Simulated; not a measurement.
# F6AgSn, r2SCANh: a self-consistent calculation at fixed positions

Program: an electronic-structure code (development build), plane waves with its own PAW datasets. The cell is strained, with displaced atoms. It was generated, and needn't be a real material.

## Input

Lengths are in Å, energies in eV and positions fractional. Keys for the starting density, mixing and convergence are left out.

```yaml
crystal:
  lattice:
    - [5.253615, 0.00589, -0.146547]
    - [-2.547951, 4.720414, 0.107437]
    - [-0.072103, -2.778055, 4.92051]
  atoms:
    - { symbol: F, position: [0.21171, 0.856312, 0.759756] }
    - { symbol: F, position: [0.733043, 0.15639, 0.28512] }
    - { symbol: F, position: [0.582526, 0.436674, 0.763914] }
    - { symbol: F, position: [0.396355, 0.5098, 0.225317] }
    - { symbol: F, position: [0.824983, 0.125381, 0.737172] }
    - { symbol: F, position: [0.133399, 0.870267, 0.235107] }
    - { symbol: Ag, position: [0.974842, 0.993544, 0.981754] }
    - { symbol: Sn, position: [0.497514, 0.011689, 0.497909] }
kpoints:
  mp_grid: { grid: [3, 3, 2], shift: [0, 0, 0] }
magnetization:
  spin_polarized: false
scf:
  occupations: { method: fermi_dirac }
hamiltonian:
  pseudopotentials: { kind: paw }
  xc: r2scanh
basis:
  ecutwfc: 500
```

## Result

The hybrid ran on the mesh above. Its free energy and density were then corrected to a 4×4×4 mesh, by adding the change that an r2SCAN run showed between the two meshes.

- Free energy: -18497.5725 eV per cell, -2312.1966 eV per atom (its zero depends on the PAW datasets)
- Valence electrons: 75
- k-points at the start of the run: 10
- Spin: not polarised

Electrons near each atom are the smooth valence density's integral over a sphere (radii in Å: F 0.96, Ag 1.40, Sn 1.40). The spheres may overlap, only waves up to 11 Å⁻¹ are summed, and the values aren't ionic charges.

| Atom | Electrons |
|---|---|
| F 1 | 6.71 |
| F 2 | 6.78 |
| F 3 | 6.76 |
| F 4 | 6.68 |
| F 5 | 6.84 |
| F 6 | 6.75 |
| Ag 7 | 17.97 |
| Sn 8 | 12.86 |

Long-wave Fourier components of the smooth valence density, as its integral over the cell times exp(-iG·r), in electrons:

| h k l | d, Å | Re | Im |
|---|---|---|---|
| 0 0 1 | 4.938 | 5.75 | 1.82 |
| 1 -1 0 | 4.434 | 1.80 | -2.37 |
| 1 0 0 | 4.431 | 2.22 | 2.60 |
| 0 1 -1 | 4.383 | 1.34 | 0.79 |
| 0 1 0 | 4.130 | 28.3 | -2.35 |
| 1 0 -1 | 3.904 | 27.9 | -2.56 |
| 1 -1 1 | 3.762 | 29.7 | 1.77 |
| 1 -1 -1 | 2.973 | 18.1 | -0.29 |
| 1 0 1 | 2.907 | 14.5 | 1.23 |
| 0 1 -2 | 2.800 | 14.1 | -2.67 |
| 1 1 -1 | 2.718 | 12.5 | -1.62 |
| 1 -2 1 | 2.670 | 2.15 | 4.47 |
| 2 -1 0 | 2.626 | 0.85 | -1.03 |
| 0 1 1 | 2.606 | 3.87 | 4.68 |

This state isn't known to be the ground state.
